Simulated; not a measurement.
# PrGe2Ir2, a composed functional: a self-consistent calculation at fixed positions

Program: an electronic-structure code (development build), plane waves with its own PAW datasets. The cell is a known structure type with other elements put in, at an estimated volume. It was generated, and needn't be a real material.

## Input

Lengths are in Å, energies in eV and positions fractional. Keys for the starting density, mixing and convergence are left out.

```yaml
crystal:
  lattice:
    - [0.0, 4.24231172, 0.0]
    - [4.24231172, 0.0, 0.0]
    - [2.12115586, 2.12115586, -4.98418523]
  atoms:
    - { symbol: Pr, position: [0.0, 0.0, 0.0] }
    - { symbol: Ge, position: [0.375, 0.375, 0.25] }
    - { symbol: Ge, position: [0.625, 0.625, 0.75] }
    - { symbol: Ir, position: [0.75, 0.25, 0.5] }
    - { symbol: Ir, position: [0.25, 0.75, 0.5] }
kpoints:
  mp_grid: { grid: [5, 5, 4], shift: [0.5, 0.5, 0.5] }
magnetization:
  spin_polarized: false
scf:
  occupations: { method: cold, width: 0.1586 }
  lower_state_search: "off"
hamiltonian:
  pseudopotentials: { kind: paw }
  xc: { exchange: { slater: 0.53, rpw86: 0.47 }, correlation: pbe }
basis:
  ecutwfc: 420
```

## Result

- Free energy: -38890.0984 eV per cell, -7778.0197 eV per atom (its zero depends on the PAW datasets)
- Energy extrapolated to zero smearing: -38890.0657 eV per cell
- Valence electrons: 75
- k-points at the start of the run: 30
- Spin: not polarised

Electrons near each atom are the smooth valence density's integral over a sphere (radii in Å: Pr 1.40, Ge 1.40, Ir 1.40). The spheres may overlap, only waves up to 11 Å⁻¹ are summed, and the values aren't ionic charges.

| Atom | Electrons |
|---|---|
| Pr 1 | 10.38 |
| Ge 2 | 13.56 |
| Ge 3 | 13.56 |
| Ir 4 | 16.15 |
| Ir 5 | 16.15 |

Long-wave Fourier components of the smooth valence density, as the integral over the cell of the density times exp(-iG·r), in electrons:

| h k l | d, Å | Re | Im |
|---|---|---|---|
| 0 0 1 | 4.984 | -18.4 | 0.00 |
| 0 1 0 | 3.904 | -7.93 | 0.00 |
| 0 1 1 | 3.904 | -7.93 | 0.00 |
| 1 0 0 | 3.904 | -7.93 | 0.00 |
| 1 0 1 | 3.904 | -7.93 | 0.00 |
| 1 1 1 | 3.000 | 4.91 | 0.00 |
| 1 -1 0 | 3.000 | 4.91 | 0.00 |
| 0 1 2 | 2.616 | 17.0 | 0.00 |
| 0 1 -1 | 2.616 | 17.0 | 0.00 |
| 1 0 2 | 2.616 | 17.0 | 0.00 |
| 1 0 -1 | 2.616 | 17.0 | 0.00 |
| 1 1 0 | 2.570 | 20.9 | 0.00 |
| 1 1 2 | 2.570 | 20.9 | 0.00 |
| 1 -1 1 | 2.570 | 20.9 | 0.00 |

This state isn't known to be the ground state. Spin polarisation was switched off, and a magnetic state may lie much lower.
